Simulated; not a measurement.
# K2Li2Cl8, r2SCAN: a self-consistent calculation at fixed positions

Program: an electronic-structure code (development build), plane waves with its own PAW datasets. The cell is a known structure type with other elements put in, then strained and with its atoms displaced. It was generated, and needn't be a real material.

## Input

Lengths are in Å, energies in eV and positions fractional. Keys for the starting density, mixing and convergence are left out.

```yaml
crystal:
  lattice:
    - [5.253808, 0.083705, -0.023183]
    - [0.115375, 8.073138, 0.030084]
    - [-0.371477, 0.039857, 8.95493]
  atoms:
    - { symbol: K, position: [0.573432, 0.082148, 0.624271] }
    - { symbol: K, position: [0.58318, 0.916827, 0.123758] }
    - { symbol: Li, position: [0.463889, 0.730107, 0.791204] }
    - { symbol: Li, position: [0.463814, 0.28139, 0.294789] }
    - { symbol: Cl, position: [0.107858, 0.473488, 0.138977] }
    - { symbol: Cl, position: [0.166703, 0.916086, 0.851259] }
    - { symbol: Cl, position: [0.812748, 0.577674, 0.017642] }
    - { symbol: Cl, position: [0.093791, 0.522401, 0.6359] }
    - { symbol: Cl, position: [0.826151, 0.420438, 0.520343] }
    - { symbol: Cl, position: [0.17316, 0.073811, 0.350566] }
    - { symbol: Cl, position: [0.884785, 0.883181, 0.4132] }
    - { symbol: Cl, position: [0.876622, 0.120744, 0.913155] }
kpoints:
  mp_grid: { grid: [4, 3, 2], shift: [0.0, 0.0, 0.5] }
magnetization:
  spin_polarized: false
scf:
  occupations: { method: fermi_dirac, width: 0.0478 }
  lower_state_search: "off"
hamiltonian:
  pseudopotentials: { kind: paw }
  xc: r2scan
basis:
  ecutwfc: 500
```

## Result

- Free energy: -12171.6067 eV per cell, -1014.3006 eV per atom (its zero depends on the PAW datasets)
- Energy extrapolated to zero smearing: -12171.5919 eV per cell
- Valence electrons: 80
- k-points at the start of the run: 12
- Spin: not polarised

Electrons near each atom are the smooth valence density's integral over a sphere (radii in Å: K 1.40, Li 1.40, Cl 1.28). The spheres may overlap, only waves up to 11 Å⁻¹ are summed, and the values aren't ionic charges.

| Atom | Electrons |
|---|---|
| K 1 | 7.83 |
| K 2 | 7.83 |
| Li 3 | 2.51 |
| Li 4 | 2.39 |
| Cl 5 | 6.28 |
| Cl 6 | 6.26 |
| Cl 7 | 6.30 |
| Cl 8 | 6.37 |
| Cl 9 | 6.40 |
| Cl 10 | 6.25 |
| Cl 11 | 6.25 |
| Cl 12 | 6.24 |

Long-wave Fourier components of the smooth valence density, as its integral over the cell times exp(-iG·r), in electrons:

| h k l | d, Å | Re | Im |
|---|---|---|---|
| 0 1 0 | 8.070 | 10.3 | 0.11 |
| 0 1 1 | 6.021 | -0.42 | 7.14 |
| 0 1 -1 | 5.968 | 0.12 | 7.11 |
| 1 0 0 | 5.247 | 10.8 | 6.83 |
| 1 0 -1 | 4.620 | -0.14 | 0.40 |
| 0 0 2 | 4.476 | 6.68 | -3.97 |
| 1 1 0 | 4.462 | -11.4 | 0.64 |
| 1 0 1 | 4.438 | -0.86 | 0.61 |
| 1 -1 0 | 4.338 | -11.3 | 0.59 |
| 1 1 -1 | 4.049 | 0.26 | -15.8 |
| 0 2 0 | 4.035 | 22.5 | 0.91 |
| 1 -1 -1 | 3.972 | -0.03 | 17.2 |
| 1 1 1 | 3.940 | 0.51 | 3.09 |
| 0 1 2 | 3.929 | -5.39 | 13.9 |

This state isn't known to be the ground state.
